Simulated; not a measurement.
# CoTaSr2O6, r2SCAN: a self-consistent calculation at fixed positions

Program: an electronic-structure code (development build), plane waves with its own PAW datasets. The cell is a known structure type with other elements put in, at an estimated volume. It was generated, and needn't be a real material.

## Input

Lengths are in Å, energies in eV and positions fractional. Keys for the starting density, mixing and convergence are left out.

```yaml
crystal:
  lattice:
    - [0.0, 3.89332982, 3.89332982]
    - [3.89332982, 0.0, 3.89332982]
    - [3.89332982, 3.89332982, 0.0]
  atoms:
    - { symbol: Co, position: [0.0, 0.0, 0.0], spin: 4.0 }
    - { symbol: Ta, position: [0.5, 0.5, 0.5] }
    - { symbol: Sr, position: [0.25, 0.25, 0.25] }
    - { symbol: Sr, position: [0.75, 0.75, 0.75] }
    - { symbol: O, position: [0.755565299, 0.244434701, 0.244434701] }
    - { symbol: O, position: [0.244434701, 0.755565299, 0.755565299] }
    - { symbol: O, position: [0.244434701, 0.755565299, 0.244434701] }
    - { symbol: O, position: [0.755565299, 0.244434701, 0.755565299] }
    - { symbol: O, position: [0.244434701, 0.244434701, 0.755565299] }
    - { symbol: O, position: [0.755565299, 0.755565299, 0.244434701] }
kpoints:
  mp_grid: { grid: [4, 4, 4], shift: [0.0, 0.0, 0.0] }
magnetization:
  spin_polarized: true
scf:
  occupations: { method: fermi_dirac }
hamiltonian:
  pseudopotentials: { kind: paw }
  xc: r2scan
basis:
  ecutwfc: 500
```

## Result

- Free energy: -25610.2898 eV per cell, -2561.0290 eV per atom (its zero depends on the PAW datasets)
- Energy extrapolated to zero smearing: -25610.2897 eV per cell
- Valence electrons: 86
- k-points at the start of the run: 8
- Spin: collinear, with every site's spin moment under 0.01 μB

Electrons near each atom are the smooth valence density's integral over a sphere (radii in Å: Co 1.39, Ta 1.40, Sr 1.40, O 0.95). The spheres may overlap, only waves up to 11 Å⁻¹ are summed, and the values aren't ionic charges.

| Atom | Electrons |
|---|---|
| Co 1 | 17.87 |
| Ta 2 | 11.92 |
| Sr 3 | 8.05 |
| Sr 4 | 8.05 |
| O 5 | 5.78 |
| O 6 | 5.78 |
| O 7 | 5.78 |
| O 8 | 5.78 |
| O 9 | 5.78 |
| O 10 | 5.78 |

Long-wave Fourier components of the smooth valence density, as its integral over the cell times exp(-iG·r), in electrons:

| h k l | d, Å | Re | Im |
|---|---|---|---|
| 0 1 0 | 4.496 | 6.51 | 0.00 |
| 1 0 0 | 4.496 | 6.51 | 0.00 |
| 1 1 1 | 4.496 | 6.51 | 0.00 |
| 0 0 1 | 4.496 | 6.51 | 0.00 |
| 0 1 1 | 3.893 | 20.2 | 0.00 |
| 1 0 1 | 3.893 | 20.2 | 0.00 |
| 1 1 0 | 3.893 | 20.2 | 0.00 |
| 1 1 2 | 2.753 | 17.4 | 0.00 |
| 1 2 1 | 2.753 | 17.4 | 0.00 |
| 1 -1 0 | 2.753 | 17.4 | 0.00 |
| 2 1 1 | 2.753 | 17.4 | 0.00 |
| 0 1 -1 | 2.753 | 17.4 | 0.00 |
| 1 0 -1 | 2.753 | 17.4 | 0.00 |
| 0 1 2 | 2.348 | 5.90 | 0.00 |

This state isn't known to be the ground state.
